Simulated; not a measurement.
# Ni2Si2Yb, PBE: a self-consistent calculation at fixed positions

Program: an electronic-structure code (development build), plane waves with its own PAW datasets. The cell is strained, with displaced atoms. It was generated, and needn't be a real material.

## Input

Lengths are in Å, energies in eV and positions fractional. Keys for the starting density, mixing and convergence are left out.

```yaml
crystal:
  lattice:
    - [-0.018372, 3.854642, 0.005523]
    - [3.964739, -0.018372, 0.037401]
    - [1.927569, 1.9114, -4.814097]
  atoms:
    - { symbol: Ni, position: [0.768143, 0.244523, 0.461343] }
    - { symbol: Ni, position: [0.230714, 0.747684, 0.52161] }
    - { symbol: Si, position: [0.375194, 0.375144, 0.220112] }
    - { symbol: Si, position: [0.632728, 0.658881, 0.74281] }
    - { symbol: Yb, position: [0.046326, 0.973128, 0.976328] }
kpoints:
  mp_grid: { grid: [5, 5, 4], shift: [0.0, 0.5, 0.5] }
magnetization:
  spin_polarized: true
scf:
  occupations: { method: fermi_dirac }
hamiltonian:
  pseudopotentials: { kind: paw }
  xc: pbe
basis:
  ecutwfc: 420
```

## Result

- Free energy: -26749.2108 eV per cell, -5349.8422 eV per atom (its zero depends on the PAW datasets)
- Energy extrapolated to zero smearing: -26749.1131 eV per cell
- Valence electrons: 68
- k-points at the start of the run: 50
- Spin: collinear, with every site's spin moment under 0.01 μB

Electrons near each atom are the smooth valence density's integral over a sphere (radii in Å: Ni 1.38, Si 1.40, Yb 1.40). The spheres may overlap, only waves up to 11 Å⁻¹ are summed, and the values aren't ionic charges.

| Atom | Electrons |
|---|---|
| Ni 1 | 18.01 |
| Ni 2 | 18.02 |
| Si 3 | 3.78 |
| Si 4 | 3.96 |
| Yb 5 | 22.16 |

Long-wave Fourier components of the smooth valence density, as its integral over the cell times exp(-iG·r), in electrons:

| h k l | d, Å | Re | Im |
|---|---|---|---|
| 0 0 1 | 4.835 | -11.0 | 1.38 |
| 0 1 0 | 3.692 | 16.2 | 3.36 |
| 0 1 1 | 3.644 | 8.58 | 5.23 |
| 1 0 0 | 3.584 | 18.5 | -5.14 |
| 1 0 1 | 3.577 | 17.4 | -2.70 |
| 1 -1 0 | 2.777 | -10.3 | -6.23 |
| 1 1 1 | 2.751 | -8.77 | -1.75 |
| 0 1 -1 | 2.524 | 19.9 | -0.02 |
| 0 1 2 | 2.478 | 22.6 | 7.74 |
| 1 0 -1 | 2.476 | 6.26 | -5.86 |
| 1 0 2 | 2.469 | 8.61 | -0.50 |
| 1 -1 1 | 2.419 | 37.5 | -3.54 |
| 0 0 2 | 2.417 | 34.8 | 6.29 |
| 1 1 0 | 2.406 | 37.7 | -1.02 |

This state isn't known to be the ground state.
